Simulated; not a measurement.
# Cu2Ca3Zn2P4, a composed functional: a self-consistent calculation at fixed positions

Program: an electronic-structure code (development build), plane waves with its own PAW datasets. The cell matches entry 1521049 of the Crystallography Open Database, at 1.015 times its volume per atom.

## Input

Lengths are in Å, energies in eV and positions fractional. Keys for the starting density, mixing and convergence are left out.

```yaml
crystal:
  lattice:
    - [4.054175, 0.0, 0.0]
    - [-2.027088, 3.511022, 0.0]
    - [0.0, 0.0, 14.677039]
  atoms:
    - { symbol: Cu, position: [0.3333, 0.6667, 0.1353] }
    - { symbol: Cu, position: [0.6667, 0.3333, 0.8647] }
    - { symbol: Ca, position: [0.0, 0.0, 0.0] }
    - { symbol: Zn, position: [0.3333, 0.6667, 0.5615] }
    - { symbol: Zn, position: [0.6667, 0.3333, 0.4385] }
    - { symbol: P, position: [0.3333, 0.6667, 0.8668] }
    - { symbol: P, position: [0.6667, 0.3333, 0.1332] }
    - { symbol: Ca, position: [0.0, 0.0, 0.2697] }
    - { symbol: Ca, position: [0.0, 0.0, 0.7303] }
    - { symbol: P, position: [0.3333, 0.6667, 0.3883] }
    - { symbol: P, position: [0.6667, 0.3333, 0.6117] }
kpoints:
  mp_grid: { grid: [5, 5, 2], shift: [0.0, 0.0, 0.5] }
magnetization:
  spin_polarized: false
scf:
  occupations: { method: gaussian, width: 0.0193 }
  lower_state_search: "off"
hamiltonian:
  pseudopotentials: { kind: paw }
  xc:
    exchange: { pbe: { weight: 1.0, kappa: 1.141, mu: 0.2749 } }
    correlation: { pbe: { weight: 1.0, beta: 0.0779 } }
basis:
  ecutwfc: 420
```

## Result

- Free energy: -28565.7916 eV per cell, -2596.8901 eV per atom (its zero depends on the PAW datasets)
- Energy extrapolated to zero smearing: -28565.7916 eV per cell
- Valence electrons: 112
- k-points at the start of the run: 15
- Spin: not polarised

Electrons near each atom are the smooth valence density's integral over a sphere (radii in Å: Cu 1.40, Ca 1.40, Zn 1.40, P 1.39). The spheres may overlap, only waves up to 11 Å⁻¹ are summed, and the values aren't ionic charges.

| Atom | Electrons |
|---|---|
| Cu 1 | 18.74 |
| Cu 2 | 18.74 |
| Ca 3 | 8.47 |
| Zn 4 | 11.31 |
| Zn 5 | 11.31 |
| P 6 | 4.68 |
| P 7 | 4.68 |
| Ca 8 | 8.47 |
| Ca 9 | 8.47 |
| P 10 | 4.68 |
| P 11 | 4.68 |

Long-wave Fourier components of the smooth valence density, as its integral over the cell times exp(-iG·r), in electrons:

| h k l | d, Å | Re | Im |
|---|---|---|---|
| 0 0 1 | 14.677 | 9.34 | 0.00 |
| 0 0 2 | 7.338 | 3.57 | 0.00 |
| 0 0 3 | 4.892 | -25.4 | 0.00 |
| 0 0 4 | 3.669 | -22.1 | 0.00 |
| 0 1 0 | 3.511 | -10.6 | 0.00 |
| 1 0 0 | 3.511 | -10.6 | 0.00 |
| 1 -1 0 | 3.511 | -10.6 | 0.00 |
| 0 1 1 | 3.415 | 16.8 | 0.00 |
| 0 1 -1 | 3.415 | -10.7 | 0.00 |
| 1 0 1 | 3.415 | -10.7 | 0.00 |
| 1 0 -1 | 3.415 | 16.8 | 0.00 |
| 1 -1 1 | 3.415 | 16.8 | 0.00 |
| 1 -1 -1 | 3.415 | -10.7 | 0.00 |
| 0 1 2 | 3.167 | 19.1 | 0.00 |

This state isn't known to be the ground state.
